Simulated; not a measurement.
# Ba6N4Ge4, a composed functional: a self-consistent calculation at fixed positions

Program: an electronic-structure code (development build), plane waves with its own PAW datasets. The cell is strained, with displaced atoms. It was generated, and needn't be a real material.

## Input

Lengths are in Å, energies in eV and positions fractional. Keys for the starting density, mixing and convergence are left out.

```yaml
crystal:
  lattice:
    - [9.889766, 0.006861, 0.048143]
    - [0.002886, 4.174095, 0.006424]
    - [-4.116636, 0.011859, 9.577185]
  atoms:
    - { symbol: Ba, position: [0.02935, 0.286788, 0.184287] }
    - { symbol: Ba, position: [0.97351, 0.79296, 0.823162] }
    - { symbol: "N", position: [0.072525, 0.268601, 0.695658] }
    - { symbol: "N", position: [0.925983, 0.724242, 0.332397] }
    - { symbol: "N", position: [0.214961, 0.237557, 0.00704] }
    - { symbol: "N", position: [0.810942, 0.728426, 0.014168] }
    - { symbol: Ge, position: [0.248883, 0.279782, 0.843542] }
    - { symbol: Ge, position: [0.772388, 0.809782, 0.133229] }
    - { symbol: Ge, position: [0.403468, 0.239212, 0.452327] }
    - { symbol: Ge, position: [0.575503, 0.678035, 0.540981] }
    - { symbol: Ba, position: [0.615315, 0.220135, 0.875402] }
    - { symbol: Ba, position: [0.372274, 0.726119, 0.120156] }
    - { symbol: Ba, position: [0.799414, 0.249706, 0.458463] }
    - { symbol: Ba, position: [0.171294, 0.737778, 0.550906] }
kpoints:
  mp_grid: { grid: [2, 4, 2], shift: [0.5, 0.5, 0.5] }
magnetization:
  spin_polarized: false
scf:
  occupations: { method: fermi_dirac }
  lower_state_search: "off"
hamiltonian:
  pseudopotentials: { kind: paw }
  xc:
    exchange: { pbe: { weight: 1.0, kappa: 0.766, mu: 0.1572 } }
    correlation: lyp
basis:
  ecutwfc: 420
```

## Result

- Free energy: -53872.5365 eV per cell, -3848.0383 eV per atom (its zero depends on the PAW datasets)
- Energy extrapolated to zero smearing: -53872.4486 eV per cell
- Valence electrons: 136
- k-points at the start of the run: 8
- Spin: not polarised

Electrons near each atom are the smooth valence density's integral over a sphere (radii in Å: Ba 1.40, N 1.02, Ge 1.40). The spheres may overlap, only waves up to 11 Å⁻¹ are summed, and the values aren't ionic charges.

| Atom | Electrons |
|---|---|
| Ba 1 | 7.41 |
| Ba 2 | 7.38 |
| N 3 | 4.80 |
| N 4 | 4.65 |
| N 5 | 4.78 |
| N 6 | 5.30 |
| Ge 7 | 13.62 |
| Ge 8 | 14.50 |
| Ge 9 | 12.82 |
| Ge 10 | 12.84 |
| Ba 11 | 7.37 |
| Ba 12 | 7.42 |
| Ba 13 | 7.37 |
| Ba 14 | 7.39 |

Long-wave Fourier components of the smooth valence density, as its integral over the cell times exp(-iG·r), in electrons:

| h k l | d, Å | Re | Im |
|---|---|---|---|
| 0 0 1 | 9.597 | -0.60 | 0.86 |
| 1 0 0 | 9.105 | 2.02 | -1.95 |
| 1 0 -1 | 8.456 | -0.43 | 1.89 |
| 1 0 1 | 5.603 | 28.8 | 0.09 |
| 1 0 -2 | 5.156 | -34.4 | 5.53 |
| 2 0 -1 | 4.925 | -43.6 | 2.30 |
| 0 0 2 | 4.798 | 20.5 | -0.41 |
| 2 0 0 | 4.553 | -10.1 | 4.18 |
| 2 0 -2 | 4.228 | -0.20 | 0.36 |
| 0 1 0 | 4.174 | -3.57 | -1.76 |
| 0 1 1 | 3.832 | 19.8 | -1.33 |
| 0 1 -1 | 3.823 | -6.96 | 4.25 |
| 1 1 0 | 3.798 | -26.3 | 7.51 |
| 1 -1 0 | 3.791 | 31.8 | 1.22 |

This state isn't known to be the ground state.
